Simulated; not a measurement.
# BaNbO3, r2SCAN: a self-consistent calculation at fixed positions

Program: an electronic-structure code (development build), plane waves with its own PAW datasets. The cell matches entry 2002122 of the Crystallography Open Database, at 1.022 times its volume per atom.

## Input

Lengths are in Å, energies in eV and positions fractional. Keys for the starting density, mixing and convergence are left out.

```yaml
crystal:
  lattice:
    - [4.06898068, 0.0, 0.0]
    - [0.0, 4.06898068, 0.0]
    - [0.0, 0.0, 4.06898068]
  atoms:
    - { symbol: Ba, position: [0.5, 0.5, 0.5] }
    - { symbol: Nb, position: [0.0, 0.0, 0.0] }
    - { symbol: O, position: [0.0, 0.0, 0.5] }
    - { symbol: O, position: [0.5, 0.0, 0.0] }
    - { symbol: O, position: [0.0, 0.5, 0.0] }
kpoints:
  mp_grid: { grid: [5, 5, 5], shift: [0.0, 0.0, 0.0] }
magnetization:
  spin_polarized: false
scf:
  occupations: { method: fermi_dirac }
  lower_state_search: "off"
hamiltonian:
  pseudopotentials: { kind: paw }
  xc: r2scan
basis:
  ecutwfc: 500
```

## Result

- Free energy: -12241.5707 eV per cell, -2448.3141 eV per atom (its zero depends on the PAW datasets)
- Energy extrapolated to zero smearing: -12241.5415 eV per cell
- Valence electrons: 41
- k-points at the start of the run: 10
- Spin: not polarised

Electrons near each atom are the smooth valence density's integral over a sphere (radii in Å: Ba 1.40, Nb 1.40, O 0.95). The spheres may overlap, only waves up to 11 Å⁻¹ are summed, and the values aren't ionic charges.

| Atom | Electrons |
|---|---|
| Ba 1 | 7.42 |
| Nb 2 | 11.90 |
| O 3 | 5.79 |
| O 4 | 5.79 |
| O 5 | 5.79 |

Long-wave Fourier components of the smooth valence density, as its integral over the cell times exp(-iG·r), in electrons:

| h k l | d, Å | Re | Im |
|---|---|---|---|
| 0 0 1 | 4.069 | 8.59 | 0.00 |
| 0 1 0 | 4.069 | 8.59 | 0.00 |
| 1 0 0 | 4.069 | 8.59 | 0.00 |
| 0 1 1 | 2.877 | 5.12 | 0.00 |
| 0 1 -1 | 2.877 | 5.12 | 0.00 |
| 1 0 1 | 2.877 | 5.12 | 0.00 |
| 1 0 -1 | 2.877 | 5.12 | 0.00 |
| 1 1 0 | 2.877 | 5.12 | 0.00 |
| 1 -1 0 | 2.877 | 5.12 | 0.00 |
| 1 1 1 | 2.349 | -8.13 | 0.00 |
| 1 1 -1 | 2.349 | -8.13 | 0.00 |
| 1 -1 1 | 2.349 | -8.13 | 0.00 |
| 1 -1 -1 | 2.349 | -8.13 | 0.00 |
| 0 0 2 | 2.034 | 14.2 | 0.00 |

This state isn't known to be the ground state.
